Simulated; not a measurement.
# AlCd4As3, r2SCAN: a self-consistent calculation at fixed positions

Program: an electronic-structure code (development build), plane waves with its own PAW datasets. The cell is a known structure type with other elements put in, then strained and with its atoms displaced. It was generated, and needn't be a real material.

## Input

Lengths are in Å, energies in eV and positions fractional. Keys for the starting density, mixing and convergence are left out.

```yaml
crystal:
  lattice:
    - [2.098675, 3.596287, 0.116158]
    - [-2.301325, 3.713287, 0.0662]
    - [0.193459, -2.171175, 10.744134]
  atoms:
    - { symbol: Al, position: [0.457436, 0.512813, 0.506188] }
    - { symbol: Cd, position: [0.123565, 0.071711, 0.284898] }
    - { symbol: Cd, position: [0.90821, 0.924109, 0.726911] }
    - { symbol: Cd, position: [0.305119, 0.297896, 0.886286] }
    - { symbol: Cd, position: [0.644336, 0.769838, 0.105559] }
    - { symbol: As, position: [0.209124, 0.196003, 0.681166] }
    - { symbol: As, position: [0.795585, 0.779021, 0.342733] }
    - { symbol: As, position: [0.970304, 0.990896, 0.000844] }
kpoints:
  mp_grid: { grid: [5, 5, 2], shift: [0.5, 0.0, 0.0] }
magnetization:
  spin_polarized: false
scf:
  occupations: { method: fermi_dirac }
  lower_state_search: "off"
hamiltonian:
  pseudopotentials: { kind: paw }
  xc: r2scan
basis:
  ecutwfc: 500
```

## Result

- Free energy: -48204.4109 eV per cell, -6025.5514 eV per atom (its zero depends on the PAW datasets)
- Energy extrapolated to zero smearing: -48204.3933 eV per cell
- Valence electrons: 128
- k-points at the start of the run: 26
- Spin: not polarised

Electrons near each atom are the smooth valence density's integral over a sphere (radii in Å: Al 1.40, Cd 1.40, As 1.40). The spheres may overlap, only waves up to 11 Å⁻¹ are summed, and the values aren't ionic charges.

| Atom | Electrons |
|---|---|
| Al 1 | 1.68 |
| Cd 2 | 18.91 |
| Cd 3 | 19.03 |
| Cd 4 | 19.01 |
| Cd 5 | 18.89 |
| As 6 | 14.63 |
| As 7 | 14.28 |
| As 8 | 14.27 |

Long-wave Fourier components of the smooth valence density, as its integral over the cell times exp(-iG·r), in electrons:

| h k l | d, Å | Re | Im |
|---|---|---|---|
| 0 0 1 | 10.793 | 20.5 | 2.09 |
| 0 0 2 | 5.396 | -24.5 | 4.52 |
| 0 1 0 | 3.834 | 41.5 | 2.14 |
| 0 1 -1 | 3.750 | -21.9 | 2.78 |
| 1 0 0 | 3.671 | 25.4 | -2.88 |
| 1 1 -1 | 3.604 | 25.5 | 2.00 |
| 0 0 3 | 3.598 | 33.6 | -7.91 |
| 1 1 0 | 3.597 | -19.9 | 1.89 |
| 1 0 -1 | 3.549 | -23.2 | -3.48 |
| 0 1 1 | 3.490 | 26.5 | -2.10 |
| 1 0 1 | 3.407 | 10.5 | 4.71 |
| 0 1 -2 | 3.308 | -31.4 | 9.02 |
| 1 1 -2 | 3.264 | 20.2 | 5.95 |
| 1 1 1 | 3.249 | -27.3 | 6.40 |

This state isn't known to be the ground state.
